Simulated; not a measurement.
# HBa2ZnO6, a composed functional: a self-consistent calculation at fixed positions

Program: an electronic-structure code (development build), plane waves with its own PAW datasets. The cell is a known structure type with other elements put in, at an estimated volume. It was generated, and needn't be a real material.

## Input

Lengths are in Å, energies in eV and positions fractional. Keys for the starting density, mixing and convergence are left out.

```yaml
crystal:
  lattice:
    - [0.0, 4.024071, 4.024071]
    - [4.024071, 0.0, 4.024071]
    - [4.024071, 4.024071, 0.0]
  atoms:
    - { symbol: H, position: [0.0, 0.0, 0.0] }
    - { symbol: Ba, position: [0.25, 0.25, 0.25] }
    - { symbol: Ba, position: [0.75, 0.75, 0.75] }
    - { symbol: Zn, position: [0.5, 0.5, 0.5] }
    - { symbol: O, position: [0.776, 0.224, 0.224] }
    - { symbol: O, position: [0.224, 0.776, 0.224] }
    - { symbol: O, position: [0.224, 0.776, 0.776] }
    - { symbol: O, position: [0.776, 0.224, 0.776] }
    - { symbol: O, position: [0.224, 0.224, 0.776] }
    - { symbol: O, position: [0.776, 0.776, 0.224] }
kpoints:
  mp_grid: { grid: [2, 2, 2], shift: [0, 0, 0] }
magnetization:
  spin_polarized: false
scf:
  occupations: { method: fermi_dirac }
hamiltonian:
  pseudopotentials: { kind: paw }
  xc:
    exchange: pbe
    correlation: pbe
    exx: [{ coeff: 0.304, omega: 0.676 }, { coeff: 0.086 }]
basis:
  ecutwfc: 420
```

## Result

The hybrid ran on the mesh above. Its free energy and density were then corrected to a 4×4×4 mesh, by adding the change that a PBE run showed between the two meshes.

- Free energy: -18635.3828 eV per cell, -1863.5383 eV per atom (its zero depends on the PAW datasets)
- Valence electrons: 69
- k-points at the start of the run: 3
- Spin: not polarised

Electrons near each atom are the smooth valence density's integral over a sphere (radii in Å: H 0.66, Ba 1.40, Zn 1.40, O 0.95). The spheres may overlap, only waves up to 11 Å⁻¹ are summed, and the values aren't ionic charges.

| Atom | Electrons |
|---|---|
| H 1 | 0.35 |
| Ba 2 | 7.36 |
| Ba 3 | 7.36 |
| Zn 4 | 11.12 |
| O 5 | 5.41 |
| O 6 | 5.41 |
| O 7 | 5.41 |
| O 8 | 5.41 |
| O 9 | 5.41 |
| O 10 | 5.41 |

Long-wave Fourier components of the smooth valence density, as its integral over the cell times exp(-iG·r), in electrons:

| h k l | d, Å | Re | Im |
|---|---|---|---|
| 0 0 1 | 4.647 | -4.09 | 0.00 |
| 0 1 0 | 4.647 | -4.09 | 0.00 |
| 1 0 0 | 4.647 | -4.09 | 0.00 |
| 1 1 1 | 4.647 | -4.09 | 0.00 |
| 0 1 1 | 4.024 | 10.2 | 0.00 |
| 1 0 1 | 4.024 | 10.2 | 0.00 |
| 1 1 0 | 4.024 | 10.2 | 0.00 |
| 0 1 -1 | 2.845 | 6.97 | 0.00 |
| 1 0 -1 | 2.845 | 6.97 | 0.00 |
| 1 1 2 | 2.845 | 6.97 | 0.00 |
| 1 2 1 | 2.845 | 6.97 | 0.00 |
| 1 -1 0 | 2.845 | 6.97 | 0.00 |
| 2 1 1 | 2.845 | 6.97 | 0.00 |
| 1 1 -1 | 2.427 | -8.26 | 0.00 |

This state isn't known to be the ground state.
